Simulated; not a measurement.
# Tl4, r2SCAN: a self-consistent calculation at fixed positions

Program: an electronic-structure code (development build), plane waves with its own PAW datasets. The cell is a known structure type with other elements put in, at an estimated volume. It was generated, and needn't be a real material.

## Input

Lengths are in Å, energies in eV and positions fractional. Keys for the starting density, mixing and convergence are left out.

```yaml
crystal:
  lattice:
    - [1.769711, 3.065227, 0.0]
    - [-1.769711, 3.065227, 0.0]
    - [0.0, 0.0, 11.461858]
  atoms:
    - { symbol: Tl, position: [0.0, 0.0, 0.0] }
    - { symbol: Tl, position: [0.0, 0.0, 0.5] }
    - { symbol: Tl, position: [0.33333, 0.33334, 0.75] }
    - { symbol: Tl, position: [0.66666, 0.66667, 0.25] }
kpoints:
  mp_grid: { grid: [6, 6, 2], shift: [0.0, 0.0, 0.0] }
magnetization:
  spin_polarized: false
scf:
  occupations: { method: fermi_dirac, width: 0.0674 }
  lower_state_search: "off"
hamiltonian:
  pseudopotentials: { kind: paw }
  xc: r2scan
basis:
  ecutwfc: 500
```

## Result

- Free energy: -45834.2288 eV per cell, -11458.5572 eV per atom (its zero depends on the PAW datasets)
- Energy extrapolated to zero smearing: -45834.2046 eV per cell
- Valence electrons: 52
- k-points at the start of the run: 14
- Spin: not polarised

Electrons near each atom are the smooth valence density's integral over a sphere (radii in Å: Tl 1.40). The spheres may overlap, only waves up to 11 Å⁻¹ are summed, and the values aren't ionic charges.

| Atom | Electrons |
|---|---|
| Tl 1 | 11.22 |
| Tl 2 | 11.22 |
| Tl 3 | 11.23 |
| Tl 4 | 11.23 |

Long-wave Fourier components of the smooth valence density, as its integral over the cell times exp(-iG·r), in electrons:

| h k l | d, Å | Re | Im |
|---|---|---|---|
| 0 1 0 | 3.065 | 7.06 | 0.00 |
| 1 0 0 | 3.065 | 7.06 | 0.00 |
| 1 1 0 | 3.065 | 7.06 | 0.00 |
| 0 1 1 | 2.961 | 11.8 | 0.00 |
| 0 1 -1 | 2.961 | -11.8 | 0.00 |
| 1 0 1 | 2.961 | 11.8 | 0.00 |
| 1 0 -1 | 2.961 | -11.8 | 0.00 |
| 1 1 1 | 2.961 | -11.8 | 0.00 |
| 1 1 -1 | 2.961 | 11.8 | 0.00 |
| 0 0 4 | 2.865 | 26.2 | 0.00 |
| 0 1 2 | 2.703 | 18.4 | 0.00 |
| 0 1 -2 | 2.703 | 18.4 | 0.00 |
| 1 0 2 | 2.703 | 18.4 | 0.00 |
| 1 0 -2 | 2.703 | 18.4 | 0.00 |

This state isn't known to be the ground state.
